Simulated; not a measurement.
# NiLaO2, HSE06: a self-consistent calculation at fixed positions

Program: an electronic-structure code (development build), plane waves with its own PAW datasets. The cell is a known structure type with other elements put in, at an estimated volume. It was generated, and needn't be a real material.

## Input

Lengths are in Å, energies in eV and positions fractional. Keys for the starting density, mixing and convergence are left out.

```yaml
crystal:
  lattice:
    - [1.862789, 3.226442, 0.0]
    - [-1.862789, 3.226442, 0.0]
    - [0.0, -2.150961, 5.79534]
  atoms:
    - { symbol: Ni, position: [0.0, 0.0, 0.0], spin: 2.0 }
    - { symbol: La, position: [0.5, 0.5, 0.5] }
    - { symbol: O, position: [0.108, 0.108, 0.324] }
    - { symbol: O, position: [0.892, 0.892, 0.676] }
kpoints:
  mp_grid: { grid: [6, 6, 3], shift: [0, 0, 0] }
magnetization:
  spin_polarized: true
scf:
  occupations: { method: gaussian, width: 0.2314 }
hamiltonian:
  pseudopotentials: { kind: paw }
  xc: hse06
basis:
  ecutwfc: 420
```

## Result

- Free energy: -13231.2606 eV per cell, -3307.8151 eV per atom (its zero depends on the PAW datasets)
- Energy extrapolated to zero smearing: -13231.2606 eV per cell
- Valence electrons: 41
- k-points at the start of the run: 34
- Spin: collinear
- Total spin moment of the cell: about 1.0 μB

Electrons near each atom are the smooth valence density's integral over a sphere (radii in Å: Ni 1.38, La 1.40, O 0.95). The spheres may overlap, only waves up to 11 Å⁻¹ are summed, and the values aren't ionic charges. The spin moments are the program's own, from other spheres that don't overlap.

| Atom | Electrons | Spin moment, μB |
|---|---|---|
| Ni 1 | 17.68 | 0.96 |
| La 2 | 8.30 | 0.00 |
| O 3 | 5.76 | 0.02 |
| O 4 | 5.76 | 0.02 |

Long-wave Fourier components of the smooth valence density, as the integral over the cell of the density times exp(-iG·r), in electrons:

| h k l | d, Å | Re | Im |
|---|---|---|---|
| 0 0 1 | 5.795 | 3.37 | 0.00 |
| 1 1 -1 | 3.172 | 16.7 | 0.00 |
| 0 1 0 | 3.172 | 16.9 | 0.00 |
| 1 0 0 | 3.172 | 16.9 | 0.00 |
| 1 1 0 | 3.025 | 19.6 | 0.00 |
| 0 1 -1 | 3.025 | 19.7 | 0.00 |
| 1 0 -1 | 3.025 | 19.7 | 0.00 |
| 0 0 2 | 2.898 | 12.0 | 0.00 |
| 0 1 1 | 2.591 | 8.25 | 0.00 |
| 1 0 1 | 2.591 | 8.25 | 0.00 |
| 1 1 -2 | 2.591 | 8.14 | 0.00 |
| 1 1 1 | 2.365 | 2.09 | 0.00 |
| 0 1 -2 | 2.365 | 2.15 | 0.00 |
| 1 0 -2 | 2.365 | 2.15 | 0.00 |

This state isn't known to be the ground state.
